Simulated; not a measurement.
# Au2SrGa2, r2SCAN: a self-consistent calculation at fixed positions

Program: an electronic-structure code (development build), plane waves with its own PAW datasets. The cell is a known structure type with other elements put in, at an estimated volume. It was generated, and needn't be a real material.

## Input

Lengths are in Å, energies in eV and positions fractional. Keys for the starting density, mixing and convergence are left out.

```yaml
crystal:
  lattice:
    - [0.0, 4.426087, 0.0]
    - [4.426087, 0.0, 0.0]
    - [2.213044, 2.213044, -5.135072]
  atoms:
    - { symbol: Au, position: [0.75, 0.25, 0.5] }
    - { symbol: Au, position: [0.25, 0.75, 0.5] }
    - { symbol: Sr, position: [0.0, 0.0, 0.0] }
    - { symbol: Ga, position: [0.363, 0.363, 0.274] }
    - { symbol: Ga, position: [0.637, 0.637, 0.726] }
kpoints:
  mp_grid: { grid: [5, 5, 4], shift: [0.5, 0.5, 0.5] }
magnetization:
  spin_polarized: false
scf:
  occupations: { method: gaussian, width: 0.0159 }
  lower_state_search: "off"
hamiltonian:
  pseudopotentials: { kind: paw }
  xc: r2scan
basis:
  ecutwfc: 500
```

## Result

- Free energy: -37465.3598 eV per cell, -7493.0720 eV per atom (its zero depends on the PAW datasets)
- Energy extrapolated to zero smearing: -37465.3598 eV per cell
- Valence electrons: 74
- k-points at the start of the run: 30
- Spin: not polarised

Electrons near each atom are the smooth valence density's integral over a sphere (radii in Å: Au 1.40, Sr 1.40, Ga 1.40). The spheres may overlap, only waves up to 11 Å⁻¹ are summed, and the values aren't ionic charges.

| Atom | Electrons |
|---|---|
| Au 1 | 18.09 |
| Au 2 | 18.09 |
| Sr 3 | 8.04 |
| Ga 4 | 12.34 |
| Ga 5 | 12.34 |

Long-wave Fourier components of the smooth valence density, as its integral over the cell times exp(-iG·r), in electrons:

| h k l | d, Å | Re | Im |
|---|---|---|---|
| 0 0 1 | 5.135 | -28.0 | 0.00 |
| 0 1 0 | 4.065 | -7.45 | 0.00 |
| 0 1 1 | 4.065 | -7.45 | 0.00 |
| 1 0 0 | 4.065 | -7.45 | 0.00 |
| 1 0 1 | 4.065 | -7.45 | 0.00 |
| 1 -1 0 | 3.130 | -0.91 | 0.00 |
| 1 1 1 | 3.130 | -0.92 | 0.00 |
| 0 1 2 | 2.708 | 18.5 | 0.00 |
| 0 1 -1 | 2.708 | 18.5 | 0.00 |
| 1 0 2 | 2.708 | 18.5 | 0.00 |
| 1 0 -1 | 2.708 | 18.5 | 0.00 |
| 1 1 0 | 2.672 | 22.4 | 0.00 |
| 1 1 2 | 2.672 | 22.4 | 0.00 |
| 1 -1 1 | 2.672 | 22.4 | 0.00 |

This state isn't known to be the ground state.
